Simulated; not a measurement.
# Na4Tl2Sn2, a composed functional: a self-consistent calculation at fixed positions

Program: an electronic-structure code (development build), plane waves with its own PAW datasets. The cell is a known structure type with other elements put in, then strained and with its atoms displaced. It was generated, and needn't be a real material.

## Input

Lengths are in Å, energies in eV and positions fractional. Keys for the starting density, mixing and convergence are left out.

```yaml
crystal:
  lattice:
    - [5.21607, -0.030315, -0.023026]
    - [-2.634289, 4.409612, -0.090774]
    - [-0.046656, -0.239321, 10.324213]
  atoms:
    - { symbol: Na, position: [0.351067, 0.662612, 0.41848] }
    - { symbol: Na, position: [0.661595, 0.327836, 0.917783] }
    - { symbol: Na, position: [0.308134, 0.661644, 0.077684] }
    - { symbol: Na, position: [0.666277, 0.343237, 0.593325] }
    - { symbol: Tl, position: [0.972817, 0.970448, 0.254334] }
    - { symbol: Tl, position: [0.985491, 0.998418, 0.744564] }
    - { symbol: Sn, position: [0.37342, 0.679902, 0.748219] }
    - { symbol: Sn, position: [0.667234, 0.330701, 0.254086] }
kpoints:
  mp_grid: { grid: [4, 4, 2], shift: [0.0, 0.5, 0.5] }
magnetization:
  spin_polarized: false
scf:
  occupations: { method: fermi_dirac }
  lower_state_search: "off"
hamiltonian:
  pseudopotentials: { kind: paw }
  xc: { exchange: r2scan, correlation: pbe }
basis:
  ecutwfc: 500
```

## Result

- Free energy: -40945.1563 eV per cell, -5118.1445 eV per atom (its zero depends on the PAW datasets)
- Energy extrapolated to zero smearing: -40945.1035 eV per cell
- Valence electrons: 90
- k-points at the start of the run: 16
- Spin: not polarised

Electrons near each atom are the smooth valence density's integral over a sphere (radii in Å: Na 1.40, Tl 1.40, Sn 1.40). The spheres may overlap, only waves up to 11 Å⁻¹ are summed, and the values aren't ionic charges.

| Atom | Electrons |
|---|---|
| Na 1 | 8.22 |
| Na 2 | 8.22 |
| Na 3 | 8.21 |
| Na 4 | 8.23 |
| Tl 5 | 11.32 |
| Tl 6 | 11.33 |
| Sn 7 | 12.26 |
| Sn 8 | 12.23 |

Long-wave Fourier components of the smooth valence density, as its integral over the cell times exp(-iG·r), in electrons:

| h k l | d, Å | Re | Im |
|---|---|---|---|
| 0 0 1 | 10.316 | -0.83 | 0.76 |
| 0 0 2 | 5.158 | -27.8 | -0.10 |
| 1 -1 0 | 4.508 | -4.76 | 1.21 |
| 1 0 0 | 4.461 | -8.92 | 3.92 |
| 0 1 0 | 4.391 | -6.44 | 2.06 |
| 1 -1 1 | 4.155 | -8.83 | 0.83 |
| 1 0 -1 | 4.142 | -3.40 | 1.62 |
| 0 1 -1 | 4.109 | 4.08 | -0.92 |
| 1 -1 -1 | 4.107 | 3.90 | -2.24 |
| 1 0 1 | 4.048 | 4.91 | -3.56 |
| 0 1 1 | 3.974 | -3.95 | 0.08 |
| 0 0 3 | 3.438 | 4.40 | -0.08 |
| 1 0 -2 | 3.428 | -10.8 | -2.98 |
| 0 1 -2 | 3.423 | -14.7 | -1.22 |

This state isn't known to be the ground state.
